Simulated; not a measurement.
# Br8PdGa2Cl, PBE: a self-consistent calculation at fixed positions

Program: an electronic-structure code (development build), plane waves with its own PAW datasets. The cell is a crystal's, with a point defect. It was generated, and needn't be a real material.

## Input

Lengths are in Å, energies in eV and positions fractional. Keys for the starting density, mixing and convergence are left out.

```yaml
crystal:
  lattice:
    - [6.731556, 4.228175, -0.038969]
    - [6.557718, -3.955449, 0.025433]
    - [0.597489, 0.069465, -7.1263]
  atoms:
    - { symbol: Br, position: [0.33796, 0.917567, 0.872027] }
    - { symbol: Br, position: [0.113828, 0.634696, 0.153345] }
    - { symbol: Br, position: [0.625581, 0.056094, 0.14063] }
    - { symbol: Br, position: [0.927735, 0.309247, 0.850025] }
    - { symbol: Br, position: [0.414339, 0.407518, 0.684367] }
    - { symbol: Br, position: [0.600273, 0.614182, 0.321369] }
    - { symbol: Pd, position: [0.062282, 0.968196, 0.991904] }
    - { symbol: Br, position: [0.176643, 0.158071, 0.392419] }
    - { symbol: Br, position: [0.830496, 0.820621, 0.637936] }
    - { symbol: Ga, position: [0.189438, 0.203661, 0.686678] }
    - { symbol: Ga, position: [0.787745, 0.769633, 0.339585] }
    - { symbol: Cl, position: [0.681964, 0.242419, 0.530211] }
kpoints:
  mp_grid: { grid: [3, 3, 3], shift: [0.0, 0.5, 0.0] }
magnetization:
  spin_polarized: false
scf:
  occupations: { method: fermi_dirac }
  lower_state_search: "off"
hamiltonian:
  pseudopotentials: { kind: paw }
  xc: pbe
basis:
  ecutwfc: 420
```

## Result

- Free energy: -37887.1046 eV per cell, -3157.2587 eV per atom (its zero depends on the PAW datasets)
- Energy extrapolated to zero smearing: -37887.0069 eV per cell
- Valence electrons: 107
- k-points at the start of the run: 14
- Spin: not polarised

Electrons near each atom are the smooth valence density's integral over a sphere (radii in Å: Br 1.40, Pd 1.40, Ga 1.40, Cl 1.28). The spheres may overlap, only waves up to 11 Å⁻¹ are summed, and the values aren't ionic charges.

| Atom | Electrons |
|---|---|
| Br 1 | 6.39 |
| Br 2 | 6.03 |
| Br 3 | 6.05 |
| Br 4 | 6.26 |
| Br 5 | 6.03 |
| Br 6 | 6.11 |
| Pd 7 | 17.39 |
| Br 8 | 6.16 |
| Br 9 | 6.10 |
| Ga 10 | 12.49 |
| Ga 11 | 12.14 |
| Cl 12 | 6.19 |

Long-wave Fourier components of the smooth valence density, as its integral over the cell times exp(-iG·r), in electrons:

| h k l | d, Å | Re | Im |
|---|---|---|---|
| 0 0 1 | 7.125 | 0.77 | 3.14 |
| 1 0 0 | 7.085 | 18.0 | -1.83 |
| 0 1 0 | 6.835 | 22.3 | -1.40 |
| 1 1 0 | 6.617 | -3.58 | -4.77 |
| 1 0 1 | 5.178 | 32.4 | -9.70 |
| 1 1 1 | 5.065 | 30.5 | 0.50 |
| 0 1 1 | 5.008 | 38.3 | 9.52 |
| 1 0 -1 | 4.883 | -3.83 | -16.7 |
| 0 1 -1 | 4.860 | -7.30 | 3.47 |
| 1 1 -1 | 4.657 | 9.74 | -8.56 |
| 1 -1 0 | 4.089 | 29.7 | -8.36 |
| 2 1 0 | 3.949 | -13.0 | -10.6 |
| 1 2 0 | 3.819 | -7.90 | -9.18 |
| 2 1 1 | 3.582 | 20.7 | -15.0 |

This state isn't known to be the ground state.
